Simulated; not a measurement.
# SnHf, PBE: a self-consistent calculation at fixed positions

Program: an electronic-structure code (development build), plane waves with its own PAW datasets. The cell is a known structure type with other elements put in, then strained and with its atoms displaced. It was generated, and needn't be a real material.

## Input

Lengths are in Å, energies in eV and positions fractional. Keys for the starting density, mixing and convergence are left out.

```yaml
crystal:
  lattice:
    - [0.000873, 2.804578, 2.805056]
    - [2.805169, 0.000848, 2.805081]
    - [2.806104, 2.805537, -8.7e-05]
  atoms:
    - { symbol: Sn, position: [0.988207, 0.006602, 0.999479] }
    - { symbol: Hf, position: [0.520558, 0.467163, 0.507174] }
kpoints:
  mp_grid: { grid: [6, 6, 6], shift: [0.0, 0.0, 0.0] }
magnetization:
  spin_polarized: false
scf:
  occupations: { method: fermi_dirac }
  lower_state_search: "off"
hamiltonian:
  pseudopotentials: { kind: paw }
  xc: pbe
basis:
  ecutwfc: 420
```

## Result

- Free energy: -21745.4843 eV per cell, -10872.7422 eV per atom (its zero depends on the PAW datasets)
- Energy extrapolated to zero smearing: -21745.4722 eV per cell
- Valence electrons: 40
- k-points at the start of the run: 112
- Spin: not polarised

Electrons near each atom are the smooth valence density's integral over a sphere (radii in Å: Sn 1.40, Hf 1.40). The spheres may overlap, only waves up to 11 Å⁻¹ are summed, and the values aren't ionic charges.

| Atom | Electrons |
|---|---|
| Sn 1 | 12.72 |
| Hf 2 | 24.05 |

Long-wave Fourier components of the smooth valence density, as its integral over the cell times exp(-iG·r), in electrons:

| h k l | d, Å | Re | Im |
|---|---|---|---|
| 0 0 1 | 3.240 | -9.44 | 0.85 |
| 1 1 1 | 3.240 | -9.46 | -0.27 |
| 0 1 0 | 3.238 | -9.08 | -4.11 |
| 1 0 0 | 3.238 | -9.33 | 3.01 |
| 0 1 1 | 2.805 | 24.0 | 2.36 |
| 1 1 0 | 2.805 | 24.2 | 1.53 |
| 1 0 1 | 2.805 | 23.9 | -2.27 |
| 1 1 2 | 1.984 | 17.1 | 0.04 |
| 1 0 -1 | 1.984 | 17.1 | -0.65 |
| 1 2 1 | 1.984 | 16.8 | 2.81 |
| 0 1 -1 | 1.983 | 16.8 | 2.76 |
| 2 1 1 | 1.983 | 17.0 | -0.60 |
| 1 -1 0 | 1.983 | 16.4 | -3.36 |
| 0 1 2 | 1.692 | -5.64 | -1.25 |

This state isn't known to be the ground state.
